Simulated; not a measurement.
# Ge4Gd2Ni2, PBE: a self-consistent calculation at fixed positions

Program: an electronic-structure code (development build), plane waves with its own PAW datasets. The cell is a known structure type with other elements put in, then strained and with its atoms displaced. It was generated, and needn't be a real material.

## Input

Lengths are in Å, energies in eV and positions fractional. Keys for the starting density, mixing and convergence are left out.

```yaml
crystal:
  lattice:
    - [4.285805, -0.019463, -0.040608]
    - [2.181365, -7.971502, -0.149132]
    - [0.040237, -0.064596, -4.025957]
  atoms:
    - { symbol: Ge, position: [0.413656, 0.110454, 0.739067] }
    - { symbol: Ge, position: [0.525731, 0.922209, 0.306624] }
    - { symbol: Gd, position: [0.110745, 0.761159, 0.740678] }
    - { symbol: Gd, position: [0.909702, 0.218405, 0.231238] }
    - { symbol: Ge, position: [0.779151, 0.497861, 0.744768] }
    - { symbol: Ge, position: [0.26175, 0.503687, 0.21068] }
    - { symbol: Ni, position: [0.342873, 0.35188, 0.755642] }
    - { symbol: Ni, position: [0.638245, 0.642155, 0.282143] }
kpoints:
  mp_grid: { grid: [4, 3, 5], shift: [0.0, 0.0, 0.5] }
magnetization:
  spin_polarized: false
scf:
  occupations: { method: fermi_dirac }
  lower_state_search: "off"
hamiltonian:
  pseudopotentials: { kind: paw }
  xc: pbe
basis:
  ecutwfc: 420
```

## Result

- Free energy: -47513.4700 eV per cell, -5939.1838 eV per atom (its zero depends on the PAW datasets)
- Energy extrapolated to zero smearing: -47512.6300 eV per cell
- Valence electrons: 128
- k-points at the start of the run: 31
- Spin: not polarised

Electrons near each atom are the smooth valence density's integral over a sphere (radii in Å: Ge 1.40, Gd 1.40, Ni 1.38). The spheres may overlap, only waves up to 11 Å⁻¹ are summed, and the values aren't ionic charges.

| Atom | Electrons |
|---|---|
| Ge 1 | 13.70 |
| Ge 2 | 13.22 |
| Gd 3 | 15.93 |
| Gd 4 | 15.94 |
| Ge 5 | 13.39 |
| Ge 6 | 13.40 |
| Ni 7 | 18.53 |
| Ni 8 | 18.23 |

Long-wave Fourier components of the smooth valence density, as its integral over the cell times exp(-iG·r), in electrons:

| h k l | d, Å | Re | Im |
|---|---|---|---|
| 0 1 0 | 7.958 | -21.3 | -2.22 |
| 1 1 0 | 4.147 | -12.6 | -2.46 |
| 1 0 0 | 4.128 | -16.8 | -6.66 |
| 0 0 1 | 4.024 | -4.07 | 1.36 |
| 0 2 0 | 3.979 | -1.98 | -5.44 |
| 0 1 1 | 3.638 | 6.81 | -8.39 |
| 0 1 -1 | 3.545 | -15.5 | -3.79 |
| 1 2 0 | 3.348 | -1.38 | 1.81 |
| 1 -1 0 | 3.319 | 4.79 | -0.73 |
| 1 1 1 | 2.928 | -21.2 | -0.09 |
| 1 0 1 | 2.896 | 26.6 | -0.82 |
| 0 2 1 | 2.876 | -14.9 | -4.42 |
| 1 0 -1 | 2.867 | -15.2 | -7.70 |
| 1 1 -1 | 2.850 | 30.3 | 10.8 |

This state isn't known to be the ground state.
